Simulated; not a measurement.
# H8Hf4, a composed functional: a self-consistent calculation at fixed positions

Program: an electronic-structure code (development build), plane waves with its own PAW datasets. The cell is disordered. It was generated, and needn't be a real material.

## Input

Lengths are in Å, energies in eV and positions fractional. Keys for the starting density, mixing and convergence are left out.

```yaml
crystal:
  lattice:
    - [4.792639, 0.771925, -0.56679]
    - [0.429597, 4.663854, 0.362306]
    - [0.952389, -0.409346, 4.789749]
  atoms:
    - { symbol: H, position: [0.821212, 0.320056, 0.877983] }
    - { symbol: H, position: [0.671568, 0.505806, 0.104068] }
    - { symbol: H, position: [0.816005, 0.438336, 0.570203] }
    - { symbol: H, position: [0.049011, 0.409886, 0.660271] }
    - { symbol: H, position: [0.39312, 0.125565, 0.705612] }
    - { symbol: H, position: [0.297308, 0.966364, 0.599598] }
    - { symbol: H, position: [0.105352, 0.16677, 0.586625] }
    - { symbol: H, position: [0.626539, 0.221071, 0.043086] }
    - { symbol: Hf, position: [0.264675, 0.017976, 0.10885] }
    - { symbol: Hf, position: [0.435043, 0.523339, 0.781656] }
    - { symbol: Hf, position: [0.25769, 0.496037, 0.320752] }
    - { symbol: Hf, position: [0.839204, 0.826859, 0.878737] }
kpoints:
  mp_grid: { grid: [4, 4, 4], shift: [0.0, 0.5, 0.0] }
magnetization:
  spin_polarized: false
scf:
  occupations: { method: cold, width: 0.0218 }
  lower_state_search: "off"
hamiltonian:
  pseudopotentials: { kind: paw }
  xc: { exchange: r2scan, correlation: pbesol }
basis:
  ecutwfc: 500
```

## Result

- Free energy: -63099.5034 eV per cell, -5258.2919 eV per atom (its zero depends on the PAW datasets)
- Energy extrapolated to zero smearing: -63099.5032 eV per cell
- Valence electrons: 112
- k-points at the start of the run: 32
- Spin: not polarised

Electrons near each atom are the smooth valence density's integral over a sphere (radii in Å: H 0.66, Hf 1.40). The spheres may overlap, only waves up to 11 Å⁻¹ are summed, and the values aren't ionic charges.

| Atom | Electrons |
|---|---|
| H 1 | 0.68 |
| H 2 | 0.67 |
| H 3 | 0.65 |
| H 4 | 0.73 |
| H 5 | 0.73 |
| H 6 | 0.65 |
| H 7 | 0.67 |
| H 8 | 0.72 |
| Hf 9 | 24.49 |
| Hf 10 | 24.69 |
| Hf 11 | 24.58 |
| Hf 12 | 24.15 |

Long-wave Fourier components of the smooth valence density, as its integral over the cell times exp(-iG·r), in electrons:

| h k l | d, Å | Re | Im |
|---|---|---|---|
| 0 0 1 | 4.891 | 27.1 | 5.60 |
| 1 0 0 | 4.738 | -11.2 | -32.9 |
| 0 1 0 | 4.563 | -12.2 | 15.8 |
| 1 1 0 | 3.763 | 5.31 | 19.7 |
| 1 0 1 | 3.516 | -30.4 | -1.90 |
| 0 1 -1 | 3.345 | 38.6 | 17.6 |
| 0 1 1 | 3.328 | 9.89 | 4.33 |
| 1 0 -1 | 3.300 | 32.4 | 12.7 |
| 1 1 1 | 3.051 | -13.0 | 3.73 |
| 1 -1 0 | 2.955 | 31.9 | 5.86 |
| 1 1 -1 | 2.918 | 4.10 | -18.2 |
| 1 -1 1 | 2.579 | 10.4 | 3.20 |
| 1 -1 -1 | 2.482 | 15.6 | -38.5 |
| 0 0 2 | 2.445 | -18.5 | 15.2 |

This state isn't known to be the ground state.
